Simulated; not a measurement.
# Te2Pd, PBE: a self-consistent calculation at fixed positions

Program: an electronic-structure code (development build), plane waves with its own PAW datasets. The cell is a crystal's, with a point defect. It was generated, and needn't be a real material.

## Input

Lengths are in Å, energies in eV and positions fractional. Keys for the starting density, mixing and convergence are left out.

```yaml
crystal:
  lattice:
    - [4.047416, 0.014107, -0.008107]
    - [-2.011491, 3.498595, -0.010511]
    - [-0.010301, -0.021369, 5.09833]
  atoms:
    - { symbol: Te, position: [0.005233, 0.917246, 0.029108] }
    - { symbol: Pd, position: [0.255775, 0.615374, 0.244167] }
    - { symbol: Te, position: [0.678979, 0.34055, 0.732644] }
kpoints:
  mp_grid: { grid: [5, 5, 4], shift: [0.5, 0.5, 0.5] }
magnetization:
  spin_polarized: false
scf:
  occupations: { method: fermi_dirac }
  lower_state_search: "off"
hamiltonian:
  pseudopotentials: { kind: paw }
  xc: pbe
basis:
  ecutwfc: 420
```

## Result

- Free energy: -20930.3868 eV per cell, -6976.7956 eV per atom (its zero depends on the PAW datasets)
- Energy extrapolated to zero smearing: -20930.3623 eV per cell
- Valence electrons: 50
- k-points at the start of the run: 50
- Spin: not polarised

Electrons near each atom are the smooth valence density's integral over a sphere (radii in Å: Te 1.40, Pd 1.40). The spheres may overlap, only waves up to 11 Å⁻¹ are summed, and the values aren't ionic charges.

| Atom | Electrons |
|---|---|
| Te 1 | 14.55 |
| Pd 2 | 17.54 |
| Te 3 | 14.20 |

Long-wave Fourier components of the smooth valence density, as its integral over the cell times exp(-iG·r), in electrons:

| h k l | d, Å | Re | Im |
|---|---|---|---|
| 0 0 1 | 5.098 | 11.8 | -4.81 |
| 1 0 0 | 3.516 | 5.54 | -3.79 |
| 0 1 0 | 3.506 | -6.27 | 4.97 |
| 1 -1 0 | 3.495 | -4.91 | -4.46 |
| 1 0 -1 | 2.905 | 28.9 | 3.52 |
| 0 1 -1 | 2.900 | -8.06 | 3.41 |
| 1 0 1 | 2.884 | -10.2 | -6.78 |
| 1 -1 1 | 2.883 | 23.2 | -2.28 |
| 1 -1 -1 | 2.881 | -7.67 | -4.59 |
| 0 1 1 | 2.877 | 23.8 | 7.66 |
| 0 0 2 | 2.549 | -10.4 | -5.40 |
| 1 0 -2 | 2.071 | 8.34 | 3.70 |
| 0 1 -2 | 2.070 | 13.8 | 3.63 |
| 1 -1 2 | 2.060 | 11.4 | -4.65 |

This state isn't known to be the ground state.
